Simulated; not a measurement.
# SmI6, r2SCAN: a self-consistent calculation at fixed positions

Program: an electronic-structure code (development build), plane waves with its own PAW datasets. The system is an isolated atom, molecule or cluster in a periodic box.

## Input

Lengths are in Å, energies in eV and positions fractional. Keys for the starting density, mixing and convergence are left out.

```yaml
crystal:
  lattice:
    - [16.384793, 0.0, 0.0]
    - [0.0, 15.263454, 0.0]
    - [0.0, 0.0, 14.920135]
  atoms:
    - { symbol: Sm, position: [0.500734028, 0.50979685, 0.505923284] }
    - { symbol: I, position: [0.527435206, 0.334200243, 0.356024908] }
    - { symbol: I, position: [0.571428581, 0.649926882, 0.341890345] }
    - { symbol: I, position: [0.466966119, 0.665799757, 0.649555126] }
    - { symbol: I, position: [0.430897066, 0.355283814, 0.658109655] }
    - { symbol: I, position: [0.688671684, 0.475400718, 0.57978112] }
    - { symbol: I, position: [0.311328316, 0.529946547, 0.429453322] }
kpoints:
  mp_grid: { grid: [1, 1, 1], shift: [0.0, 0.0, 0.0] }
magnetization:
  spin_polarized: false
scf:
  occupations: { method: fermi_dirac }
hamiltonian:
  pseudopotentials: { kind: paw }
  xc: r2scan
basis:
  ecutwfc: 500
```

## Result

- Free energy: -53422.8040 eV per cell, -7631.8291 eV per atom (its zero depends on the PAW datasets)
- Energy extrapolated to zero smearing: -53422.3489 eV per cell
- Valence electrons: 118
- k-points at the start of the run: 1
- Spin: not polarised

Electrons near each atom are the smooth valence density's integral over a sphere (radii in Å: Sm 1.40, I 1.40). The spheres may overlap, only waves up to 11 Å⁻¹ are summed, and the values aren't ionic charges.

| Atom | Electrons |
|---|---|
| Sm 1 | 13.39 |
| I 2 | 14.94 |
| I 3 | 14.96 |
| I 4 | 14.98 |
| I 5 | 14.95 |
| I 6 | 14.97 |
| I 7 | 14.97 |

Long-wave Fourier components of the smooth valence density, as its integral over the cell times exp(-iG·r), in electrons:

| h k l | d, Å | Re | Im |
|---|---|---|---|
| 1 0 0 | 16.385 | -90.7 | -0.28 |
| 0 1 0 | 15.264 | -84.8 | 1.82 |
| 0 0 1 | 14.920 | -83.0 | 1.78 |
| 1 1 0 | 11.168 | 60.1 | -1.05 |
| 1 -1 0 | 11.168 | 61.4 | 1.42 |
| 1 0 1 | 11.032 | 63.9 | -0.74 |
| 1 0 -1 | 11.032 | 58.2 | 1.67 |
| 0 1 1 | 10.669 | 65.5 | -3.19 |
| 0 1 -1 | 10.669 | 61.8 | 0.70 |
| 1 1 1 | 8.941 | -40.1 | 2.32 |
| 1 1 -1 | 8.941 | -50.7 | -1.57 |
| 1 -1 1 | 8.941 | -39.5 | -0.41 |
| 1 -1 -1 | 8.941 | -44.6 | -1.92 |
| 2 0 0 | 8.192 | 40.6 | 0.60 |

This state isn't known to be the ground state.
